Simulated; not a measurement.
# RbSbSe2, r2SCAN: a self-consistent calculation at fixed positions

Program: an electronic-structure code (development build), plane waves with its own PAW datasets. The cell is a known structure type with other elements put in, at an estimated volume, with no exact symmetry. It was generated, and needn't be a real material.

## Input

Lengths are in Å, energies in eV and positions fractional. Keys for the starting density, mixing and convergence are left out.

```yaml
crystal:
  lattice:
    - [4.22585047, -0.10715718, -0.02823519]
    - [-2.20572573, 3.73491004, 0.07500242]
    - [-2.19468431, 1.40723939, 7.81705288]
  atoms:
    - { symbol: Rb, position: [0.53791, 0.50695, 0.501642] }
    - { symbol: Sb, position: [0.968518, 0.957552, 0.004109] }
    - { symbol: Se, position: [0.204898, 0.784071, 0.689642] }
    - { symbol: Se, position: [0.822147, 0.332367, 0.250672] }
kpoints:
  mp_grid: { grid: [5, 5, 3], shift: [0.0, 0.0, 0.5] }
magnetization:
  spin_polarized: false
scf:
  occupations: { method: gaussian, width: 0.1021 }
  lower_state_search: "off"
hamiltonian:
  pseudopotentials: { kind: paw }
  xc: r2scan
basis:
  ecutwfc: 500
```

## Result

- Free energy: -20733.3613 eV per cell, -5183.3403 eV per atom (its zero depends on the PAW datasets)
- Energy extrapolated to zero smearing: -20733.3613 eV per cell
- Valence electrons: 56
- k-points at the start of the run: 38
- Spin: not polarised

Electrons near each atom are the smooth valence density's integral over a sphere (radii in Å: Rb 1.40, Sb 1.40, Se 1.40). The spheres may overlap, only waves up to 11 Å⁻¹ are summed, and the values aren't ionic charges.

| Atom | Electrons |
|---|---|
| Rb 1 | 7.67 |
| Sb 2 | 12.66 |
| Se 3 | 14.96 |
| Se 4 | 14.93 |

Long-wave Fourier components of the smooth valence density, as the integral over the cell of the density times exp(-iG·r), in electrons:

| h k l | d, Å | Re | Im |
|---|---|---|---|
| 0 0 1 | 7.779 | 0.06 | -1.24 |
| 0 0 2 | 3.889 | -5.92 | -9.23 |
| 1 -1 -1 | 3.712 | 4.38 | 0.52 |
| 0 1 0 | 3.614 | 1.06 | 4.12 |
| 1 0 0 | 3.546 | 13.4 | 2.31 |
| 0 1 1 | 3.539 | -7.64 | 6.09 |
| 1 -1 0 | 3.537 | -7.76 | -8.13 |
| 1 0 -1 | 3.421 | -8.18 | 7.26 |
| 1 -1 -2 | 3.190 | 35.9 | -3.05 |
| 0 1 -1 | 3.066 | 31.6 | -9.27 |
| 1 0 1 | 3.062 | 31.5 | 2.45 |
| 0 1 2 | 2.934 | 15.3 | 2.15 |
| 1 -1 1 | 2.882 | 12.0 | 3.79 |
| 1 0 -2 | 2.835 | 4.58 | 2.78 |

This state isn't known to be the ground state.
